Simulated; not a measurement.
# MnSnIr, PBE +U with spin-orbit coupling: a self-consistent calculation at fixed positions

Program: an electronic-structure code (development build), plane waves with its own PAW datasets. The cell matches entry 1522487 of the Crystallography Open Database, at 0.993 times its volume per atom.

## Input

Lengths are in Å, energies in eV and positions fractional. Keys for the starting density, mixing and convergence are left out.

```yaml
crystal:
  lattice:
    - [0.0, 3.08413, 3.08413]
    - [3.08413, 0.0, 3.08413]
    - [3.08413, 3.08413, 0.0]
  atoms:
    - { symbol: Mn, position: [0.0, 0.0, 0.0] }
    - { symbol: Sn, position: [0.25, 0.25, 0.25] }
    - { symbol: Ir, position: [0.5, 0.5, 0.5] }
kpoints:
  mp_grid: { grid: [5, 5, 5], shift: [0.0, 0.0, 0.0] }
magnetization:
  noncollinear: true
  spin_orbit: true
scf:
  occupations: { method: fermi_dirac }
hamiltonian:
  pseudopotentials: { kind: paw_fr }
  xc: pbe
  hubbard:
    projectors: all-electron-ortho-atomic
    sites: [{ species: Ir, l: d, u_eff: 1.49 }]
basis:
  ecutwfc: 420
```

## Result

- Free energy: -21889.1277 eV per cell, -7296.3759 eV per atom (its zero depends on the PAW datasets)
- Energy extrapolated to zero smearing: -21888.9984 eV per cell
- Valence electrons: 46
- k-points at the start of the run: 10
- Spin: spinor wavefunctions, with every site's spin moment under 0.01 μB

Electrons near each atom are the smooth valence density's integral over a sphere (radii in Å: Mn 1.40, Sn 1.40, Ir 1.40). The spheres may overlap, only waves up to 11 Å⁻¹ are summed, and the values aren't ionic charges.

| Atom | Electrons |
|---|---|
| Mn 1 | 14.24 |
| Sn 2 | 12.60 |
| Ir 3 | 15.87 |

Eigenvalues of the Hubbard occupation matrices (spin and orbital together):

- Ir 3 5d: 0.77 0.77 0.77 0.77 0.78 0.78 0.90 0.90 0.90 0.90

Long-wave Fourier components of the smooth valence density, as its integral over the cell times exp(-iG·r), in electrons:

| h k l | d, Å | Re | Im |
|---|---|---|---|
| 0 0 1 | 3.561 | -0.15 | -9.25 |
| 0 1 0 | 3.561 | -0.15 | -9.25 |
| 1 0 0 | 3.561 | -0.15 | -9.25 |
| 1 1 1 | 3.561 | -0.15 | 9.25 |
| 0 1 1 | 3.084 | 12.4 | 0.00 |
| 1 0 1 | 3.084 | 12.4 | 0.00 |
| 1 1 0 | 3.084 | 12.4 | 0.00 |
| 0 1 -1 | 2.181 | 20.6 | 0.00 |
| 1 0 -1 | 2.181 | 20.6 | 0.00 |
| 1 1 2 | 2.181 | 20.6 | 0.00 |
| 1 -1 0 | 2.181 | 20.6 | 0.00 |
| 1 2 1 | 2.181 | 20.6 | 0.00 |
| 2 1 1 | 2.181 | 20.6 | 0.00 |
| 0 1 2 | 1.860 | 2.03 | 4.63 |

A later search on this cell and these settings reached a lower state, so the state above isn't the ground state.
